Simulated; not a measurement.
# As4Mo4Ru4, PBE: a self-consistent calculation at fixed positions

Program: an electronic-structure code (development build), plane waves with its own PAW datasets. The cell is a known structure type with other elements put in, then strained and with its atoms displaced. It was generated, and needn't be a real material.

## Input

Lengths are in Å, energies in eV and positions fractional. Keys for the starting density, mixing and convergence are left out.

```yaml
crystal:
  lattice:
    - [6.169072, 0.094121, -0.040813]
    - [0.060092, 3.960605, 0.047942]
    - [-0.046957, 0.086394, 7.305354]
  atoms:
    - { symbol: As, position: [0.769853, 0.250843, 0.400034] }
    - { symbol: As, position: [0.742323, 0.720475, 0.864252] }
    - { symbol: As, position: [0.267962, 0.228839, 0.173844] }
    - { symbol: As, position: [0.274568, 0.779258, 0.622094] }
    - { symbol: Mo, position: [0.034057, 0.218832, 0.816553] }
    - { symbol: Mo, position: [0.480202, 0.793012, 0.350856] }
    - { symbol: Mo, position: [0.501016, 0.309638, 0.677952] }
    - { symbol: Mo, position: [0.96904, 0.740687, 0.153287] }
    - { symbol: Ru, position: [0.126914, 0.278736, 0.449323] }
    - { symbol: Ru, position: [0.383432, 0.738322, 0.904483] }
    - { symbol: Ru, position: [0.622412, 0.255289, 0.086192] }
    - { symbol: Ru, position: [0.87279, 0.758309, 0.562639] }
kpoints:
  mp_grid: { grid: [3, 5, 3], shift: [0.5, 0.0, 0.5] }
magnetization:
  spin_polarized: false
scf:
  occupations: { method: fermi_dirac }
  lower_state_search: "off"
hamiltonian:
  pseudopotentials: { kind: paw }
  xc: pbe
basis:
  ecutwfc: 420
```

## Result

- Free energy: -62761.0778 eV per cell, -5230.0898 eV per atom (its zero depends on the PAW datasets)
- Energy extrapolated to zero smearing: -62760.9177 eV per cell
- Valence electrons: 180
- k-points at the start of the run: 23
- Spin: not polarised

Electrons near each atom are the smooth valence density's integral over a sphere (radii in Å: As 1.40, Mo 1.40, Ru 1.40). The spheres may overlap, only waves up to 11 Å⁻¹ are summed, and the values aren't ionic charges.

| Atom | Electrons |
|---|---|
| As 1 | 14.97 |
| As 2 | 14.89 |
| As 3 | 14.84 |
| As 4 | 15.35 |
| Mo 5 | 12.53 |
| Mo 6 | 12.81 |
| Mo 7 | 12.94 |
| Mo 8 | 12.51 |
| Ru 9 | 15.86 |
| Ru 10 | 15.73 |
| Ru 11 | 15.44 |
| Ru 12 | 15.67 |

Long-wave Fourier components of the smooth valence density, as its integral over the cell times exp(-iG·r), in electrons:

| h k l | d, Å | Re | Im |
|---|---|---|---|
| 0 0 1 | 7.303 | -9.12 | 3.69 |
| 1 0 0 | 6.167 | -3.94 | -1.12 |
| 1 0 -1 | 4.744 | -13.5 | 4.81 |
| 1 0 1 | 4.680 | -11.0 | 1.59 |
| 0 1 0 | 3.958 | -0.95 | 0.38 |
| 0 0 2 | 3.652 | 4.53 | 0.42 |
| 0 1 1 | 3.516 | -22.9 | -0.66 |
| 0 1 -1 | 3.445 | 20.3 | 6.65 |
| 1 1 0 | 3.378 | -1.51 | -6.62 |
| 1 -1 0 | 3.286 | 4.52 | -1.63 |
| 1 0 -2 | 3.161 | 17.9 | 9.42 |
| 1 0 2 | 3.123 | -7.85 | 7.39 |
| 2 0 0 | 3.083 | -8.61 | 8.52 |
| 1 1 1 | 3.082 | 4.52 | 11.1 |

This state isn't known to be the ground state.
